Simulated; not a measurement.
# InCs2Cl6, a composed functional: a self-consistent calculation at fixed positions

Program: an electronic-structure code (development build), plane waves with its own PAW datasets. The cell is a known structure type with other elements put in, at an estimated volume. It was generated, and needn't be a real material.

## Input

Lengths are in Å, energies in eV and positions fractional. Keys for the starting density, mixing and convergence are left out.

```yaml
crystal:
  lattice:
    - [0.0, 5.257143, 5.257143]
    - [5.257143, 0.0, 5.257143]
    - [5.257143, 5.257143, 0.0]
  atoms:
    - { symbol: In, position: [0.0, 0.0, 0.0] }
    - { symbol: Cs, position: [0.25, 0.25, 0.25] }
    - { symbol: Cs, position: [0.75, 0.75, 0.75] }
    - { symbol: Cl, position: [0.2312, 0.7688, 0.7688] }
    - { symbol: Cl, position: [0.7688, 0.2312, 0.7688] }
    - { symbol: Cl, position: [0.7688, 0.2312, 0.2312] }
    - { symbol: Cl, position: [0.2312, 0.7688, 0.2312] }
    - { symbol: Cl, position: [0.7688, 0.7688, 0.2312] }
    - { symbol: Cl, position: [0.2312, 0.2312, 0.7688] }
kpoints:
  mp_grid: { grid: [2, 2, 2], shift: [0, 0, 0] }
magnetization:
  spin_polarized: false
scf:
  occupations: { method: fermi_dirac }
hamiltonian:
  pseudopotentials: { kind: paw }
  xc: { preset: r2scan0, exx: 0.275 }
total_charge: -1
basis:
  ecutwfc: 500
```

## Result

The hybrid ran on the mesh above. Its free energy and density were then corrected to a 3×3×3 mesh, by adding the change that an r2SCAN run showed between the two meshes.

- Free energy: -23497.1985 eV per cell, -2610.7998 eV per atom (its zero depends on the PAW datasets)
- Valence electrons: 74
- k-points at the start of the run: 3
- Spin: not polarised

Electrons near each atom are the smooth valence density's integral over a sphere (radii in Å: In 1.40, Cs 1.40, Cl 1.28). The spheres may overlap, only waves up to 11 Å⁻¹ are summed, and the values aren't ionic charges.

| Atom | Electrons |
|---|---|
| In 1 | 11.61 |
| Cs 2 | 6.69 |
| Cs 3 | 6.69 |
| Cl 4 | 6.30 |
| Cl 5 | 6.30 |
| Cl 6 | 6.30 |
| Cl 7 | 6.30 |
| Cl 8 | 6.30 |
| Cl 9 | 6.30 |

Long-wave Fourier components of the smooth valence density, as its integral over the cell times exp(-iG·r), in electrons:

| h k l | d, Å | Re | Im |
|---|---|---|---|
| 0 1 0 | 6.070 | 15.2 | 0.00 |
| 1 0 0 | 6.070 | 15.2 | 0.00 |
| 0 0 1 | 6.070 | 15.2 | 0.00 |
| 1 1 1 | 6.070 | 15.2 | 0.00 |
| 0 1 1 | 5.257 | 10.2 | 0.00 |
| 1 0 1 | 5.257 | 10.2 | 0.00 |
| 1 1 0 | 5.257 | 10.2 | 0.00 |
| 1 -1 0 | 3.717 | 8.57 | 0.00 |
| 0 1 -1 | 3.717 | 8.57 | 0.00 |
| 1 0 -1 | 3.717 | 8.57 | 0.00 |
| 1 2 1 | 3.717 | 8.57 | 0.00 |
| 2 1 1 | 3.717 | 8.57 | 0.00 |
| 1 1 2 | 3.717 | 8.57 | 0.00 |
| 0 2 1 | 3.170 | 6.94 | 0.00 |

This state isn't known to be the ground state.
